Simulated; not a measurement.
# TiTe, r2SCAN: a self-consistent calculation at fixed positions

Program: an electronic-structure code (development build), plane waves with its own PAW datasets. The cell is a known structure type with other elements put in, at an estimated volume. It was generated, and needn't be a real material.

## Input

Lengths are in Å, energies in eV and positions fractional. Keys for the starting density, mixing and convergence are left out.

```yaml
crystal:
  lattice:
    - [0.0, 3.01202762, 3.01202762]
    - [3.01202762, 0.0, 3.01202762]
    - [3.01202762, 3.01202762, 0.0]
  atoms:
    - { symbol: Ti, position: [0.0, 0.0, 0.0], spin: 2.0 }
    - { symbol: Te, position: [0.5, 0.5, 0.5] }
kpoints:
  mp_grid: { grid: [5, 5, 5], shift: [0.0, 0.0, 0.0] }
magnetization:
  spin_polarized: true
scf:
  occupations: { method: fermi_dirac, width: 0.0905 }
hamiltonian:
  pseudopotentials: { kind: paw }
  xc: r2scan
basis:
  ecutwfc: 500
```

## Result

- Free energy: -9500.3245 eV per cell, -4750.1622 eV per atom (its zero depends on the PAW datasets)
- Energy extrapolated to zero smearing: -9500.3154 eV per cell
- Valence electrons: 28
- k-points at the start of the run: 63 (the crystal's symmetry wasn't imposed)
- Spin: collinear
- Total spin moment of the cell: about 2.0 μB

Electrons near each atom are the smooth valence density's integral over a sphere (radii in Å: Ti 1.40, Te 1.40). The spheres may overlap, only waves up to 11 Å⁻¹ are summed, and the values aren't ionic charges. The spin moments are the program's own, from other spheres that don't overlap.

| Atom | Electrons | Spin moment, μB |
|---|---|---|
| Ti 1 | 10.54 | 1.70 |
| Te 2 | 14.24 | -0.03 |

Long-wave Fourier components of the smooth valence density, as its integral over the cell times exp(-iG·r), in electrons:

| h k l | d, Å | Re | Im |
|---|---|---|---|
| 0 1 0 | 3.478 | -2.52 | 0.00 |
| 1 0 0 | 3.478 | -2.54 | 0.00 |
| 0 0 1 | 3.478 | -2.54 | 0.00 |
| 1 1 1 | 3.478 | -2.54 | 0.00 |
| 0 1 1 | 3.012 | 16.7 | 0.00 |
| 1 0 1 | 3.012 | 16.7 | 0.00 |
| 1 1 0 | 3.012 | 16.7 | 0.00 |
| 0 1 -1 | 2.130 | 11.9 | 0.00 |
| 1 0 -1 | 2.130 | 11.7 | 0.00 |
| 1 1 2 | 2.130 | 11.7 | 0.00 |
| 1 2 1 | 2.130 | 11.9 | 0.00 |
| 1 -1 0 | 2.130 | 11.9 | 0.00 |
| 2 1 1 | 2.130 | 11.7 | 0.00 |
| 0 2 1 | 1.816 | -0.82 | 0.00 |

This state isn't known to be the ground state.
